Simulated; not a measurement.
# Pb2Ir5FeRh, PBE: a self-consistent calculation at fixed positions

Program: an electronic-structure code (development build), plane waves with its own PAW datasets. The cell is a crystal's, with a point defect. It was generated, and needn't be a real material.

## Input

Lengths are in Å, energies in eV and positions fractional. Keys for the starting density, mixing and convergence are left out.

```yaml
crystal:
  lattice:
    - [7.099906, -0.05896, -0.119619]
    - [-3.601014, 6.238159, -0.000885]
    - [-0.061252, -0.035887, 3.700528]
  atoms:
    - { symbol: Pb, position: [0.329089, 0.663369, 0.016298] }
    - { symbol: Pb, position: [0.663888, 0.330248, 0.003238] }
    - { symbol: Ir, position: [0.586852, 0.004505, 0.531822] }
    - { symbol: Ir, position: [0.402534, 0.394527, 0.495536] }
    - { symbol: Ir, position: [0.982775, 0.581357, 0.459947] }
    - { symbol: Fe, position: [0.014852, 0.029374, 0.542876] }
    - { symbol: Ir, position: [0.238742, 0.999266, 0.011285] }
    - { symbol: Ir, position: [0.77091, 0.781595, 0.978944] }
    - { symbol: Rh, position: [0.010173, 0.244434, 0.045898] }
kpoints:
  mp_grid: { grid: [3, 3, 5], shift: [0.5, 0.0, 0.0] }
magnetization:
  spin_polarized: false
scf:
  occupations: { method: fermi_dirac }
  lower_state_search: "off"
hamiltonian:
  pseudopotentials: { kind: paw }
  xc: pbe
basis:
  ecutwfc: 420
```

## Result

- Free energy: -94365.5387 eV per cell, -10485.0599 eV per atom (its zero depends on the PAW datasets)
- Energy extrapolated to zero smearing: -94365.2989 eV per cell
- Valence electrons: 146
- k-points at the start of the run: 23
- Spin: not polarised

Electrons near each atom are the smooth valence density's integral over a sphere (radii in Å: Pb 1.40, Ir 1.40, Fe 1.40, Rh 1.40). The spheres may overlap, only waves up to 11 Å⁻¹ are summed, and the values aren't ionic charges.

| Atom | Electrons |
|---|---|
| Pb 1 | 12.22 |
| Pb 2 | 12.31 |
| Ir 3 | 15.72 |
| Ir 4 | 15.73 |
| Ir 5 | 15.73 |
| Fe 6 | 16.04 |
| Ir 7 | 15.81 |
| Ir 8 | 15.73 |
| Rh 9 | 16.20 |

Long-wave Fourier components of the smooth valence density, as its integral over the cell times exp(-iG·r), in electrons:

| h k l | d, Å | Re | Im |
|---|---|---|---|
| 0 1 0 | 6.207 | 11.1 | -5.69 |
| 1 -1 0 | 6.206 | 9.80 | 0.50 |
| 1 0 0 | 6.116 | 10.9 | -1.89 |
| 0 0 1 | 3.698 | 6.15 | -1.48 |
| 1 -2 0 | 3.602 | 7.25 | 5.55 |
| 1 1 0 | 3.549 | 2.11 | -0.74 |
| 2 -1 0 | 3.548 | 8.47 | -1.64 |
| 1 0 -1 | 3.221 | 4.61 | 3.37 |
| 0 1 -1 | 3.205 | 2.98 | -4.53 |
| 1 -1 -1 | 3.205 | -0.39 | -3.49 |
| 1 -1 1 | 3.150 | -0.38 | 5.86 |
| 0 1 1 | 3.150 | -1.58 | 10.7 |
| 1 0 1 | 3.112 | -2.59 | -3.85 |
| 0 2 0 | 3.104 | 11.1 | -0.55 |

This state isn't known to be the ground state.
